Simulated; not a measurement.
# Y3Ag3Mg3, r2SCAN: a self-consistent calculation at fixed positions

Program: an electronic-structure code (development build), plane waves with its own PAW datasets. The cell is strained, with displaced atoms. It was generated, and needn't be a real material.

## Input

Lengths are in Å, energies in eV and positions fractional. Keys for the starting density, mixing and convergence are left out.

```yaml
crystal:
  lattice:
    - [3.891891, 6.760215, -0.100873]
    - [-3.86713, 6.74592, 0.059282]
    - [-0.086506, -0.01297, 4.214983]
  atoms:
    - { symbol: "Y", position: [0.617667, 0.426062, 0.514313] }
    - { symbol: "Y", position: [0.397268, 0.986584, 0.493858] }
    - { symbol: "Y", position: [0.005453, 0.59038, 0.489648] }
    - { symbol: Ag, position: [0.300418, 0.336227, 0.979166] }
    - { symbol: Ag, position: [0.650599, 0.663134, 0.960442] }
    - { symbol: Ag, position: [0.00761, 0.006007, 0.395845] }
    - { symbol: Mg, position: [0.259819, 0.744586, 0.954363] }
    - { symbol: Mg, position: [0.758195, 0.967801, 0.017962] }
    - { symbol: Mg, position: [0.034897, 0.245889, 0.966743] }
kpoints:
  mp_grid: { grid: [3, 3, 4], shift: [0.5, 0.0, 0.0] }
magnetization:
  spin_polarized: false
scf:
  occupations: { method: cold, width: 0.0114 }
  lower_state_search: "off"
hamiltonian:
  pseudopotentials: { kind: paw }
  xc: r2scan
basis:
  ecutwfc: 500
```

## Result

- Free energy: -40171.6444 eV per cell, -4463.5160 eV per atom (its zero depends on the PAW datasets)
- Energy extrapolated to zero smearing: -40171.6444 eV per cell
- Valence electrons: 120
- k-points at the start of the run: 19
- Spin: not polarised

Electrons near each atom are the smooth valence density's integral over a sphere (radii in Å: Y 1.40, Ag 1.40, Mg 1.40). The spheres may overlap, only waves up to 11 Å⁻¹ are summed, and the values aren't ionic charges.

| Atom | Electrons |
|---|---|
| Y 1 | 8.73 |
| Y 2 | 8.75 |
| Y 3 | 8.74 |
| Ag 4 | 18.17 |
| Ag 5 | 18.24 |
| Ag 6 | 18.18 |
| Mg 7 | 8.96 |
| Mg 8 | 8.90 |
| Mg 9 | 9.07 |

Long-wave Fourier components of the smooth valence density, as its integral over the cell times exp(-iG·r), in electrons:

| h k l | d, Å | Re | Im |
|---|---|---|---|
| 1 1 0 | 6.753 | -0.41 | -7.99 |
| 1 0 0 | 6.735 | 5.70 | -4.92 |
| 0 1 0 | 6.715 | 1.47 | 2.76 |
| 0 0 1 | 4.212 | 20.3 | -0.58 |
| 2 1 0 | 3.899 | 23.4 | 7.34 |
| 1 2 0 | 3.888 | 24.7 | 7.28 |
| 1 -1 0 | 3.877 | 30.9 | 7.28 |
| 1 0 -1 | 3.635 | -14.5 | 7.27 |
| 0 1 1 | 3.622 | -15.4 | -12.4 |
| 1 1 -1 | 3.584 | -21.0 | 9.37 |
| 1 1 1 | 3.564 | -13.3 | -6.96 |
| 0 1 -1 | 3.517 | -11.9 | 13.0 |
| 1 0 1 | 3.511 | -11.5 | -13.7 |
| 2 2 0 | 3.377 | 3.07 | -8.57 |

This state isn't known to be the ground state.
